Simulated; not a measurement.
# PtCoO2, PBE: a self-consistent calculation at fixed positions

Program: an electronic-structure code (development build), plane waves with its own PAW datasets. The cell is a known structure type with other elements put in, then strained and with its atoms displaced. It was generated, and needn't be a real material.

## Input

Lengths are in Å, energies in eV and positions fractional. Keys for the starting density, mixing and convergence are left out.

```yaml
crystal:
  lattice:
    - [1.397755, 2.497368, -0.125863]
    - [-1.391793, 2.493926, -0.086958]
    - [-0.083489, -1.921171, 6.087402]
  atoms:
    - { symbol: Pt, position: [0.058933, 0.963673, 0.017997] }
    - { symbol: Co, position: [0.535493, 0.61449, 0.513078] }
    - { symbol: O, position: [0.091414, 0.119083, 0.385179] }
    - { symbol: O, position: [0.892729, 0.926412, 0.645915] }
kpoints:
  mp_grid: { grid: [7, 7, 3], shift: [0.5, 0.0, 0.0] }
magnetization:
  spin_polarized: false
scf:
  occupations: { method: fermi_dirac }
  lower_state_search: "off"
hamiltonian:
  pseudopotentials: { kind: paw }
  xc: pbe
basis:
  ecutwfc: 420
```

## Result

- Free energy: -18779.0491 eV per cell, -4694.7623 eV per atom (its zero depends on the PAW datasets)
- Energy extrapolated to zero smearing: -18778.9986 eV per cell
- Valence electrons: 47
- k-points at the start of the run: 74
- Spin: not polarised

Electrons near each atom are the smooth valence density's integral over a sphere (radii in Å: Pt 1.40, Co 1.39, O 0.95). The spheres may overlap, only waves up to 11 Å⁻¹ are summed, and the values aren't ionic charges.

| Atom | Electrons |
|---|---|
| Pt 1 | 16.82 |
| Co 2 | 19.87 |
| O 3 | 5.97 |
| O 4 | 5.87 |

Long-wave Fourier components of the smooth valence density, as its integral over the cell times exp(-iG·r), in electrons:

| h k l | d, Å | Re | Im |
|---|---|---|---|
| 0 0 1 | 5.998 | -7.36 | 0.24 |
| 0 0 2 | 2.999 | 22.3 | -4.36 |
| 1 1 -1 | 2.494 | 4.98 | 8.29 |
| 0 1 0 | 2.405 | 5.92 | 8.29 |
| 1 0 0 | 2.391 | 2.97 | -0.26 |
| 1 0 -1 | 2.389 | 18.0 | -3.77 |
| 0 1 -1 | 2.359 | 15.4 | -3.66 |
| 1 1 0 | 2.348 | 16.8 | -10.1 |
| 1 1 -2 | 2.261 | 8.54 | -7.45 |
| 0 1 1 | 2.124 | 7.80 | -4.97 |
| 1 0 1 | 2.084 | 9.29 | -5.88 |
| 1 0 -2 | 2.080 | -7.01 | -1.41 |
| 0 1 -2 | 2.032 | -6.15 | 7.78 |
| 0 0 3 | 1.999 | 1.31 | -1.18 |

This state isn't known to be the ground state.
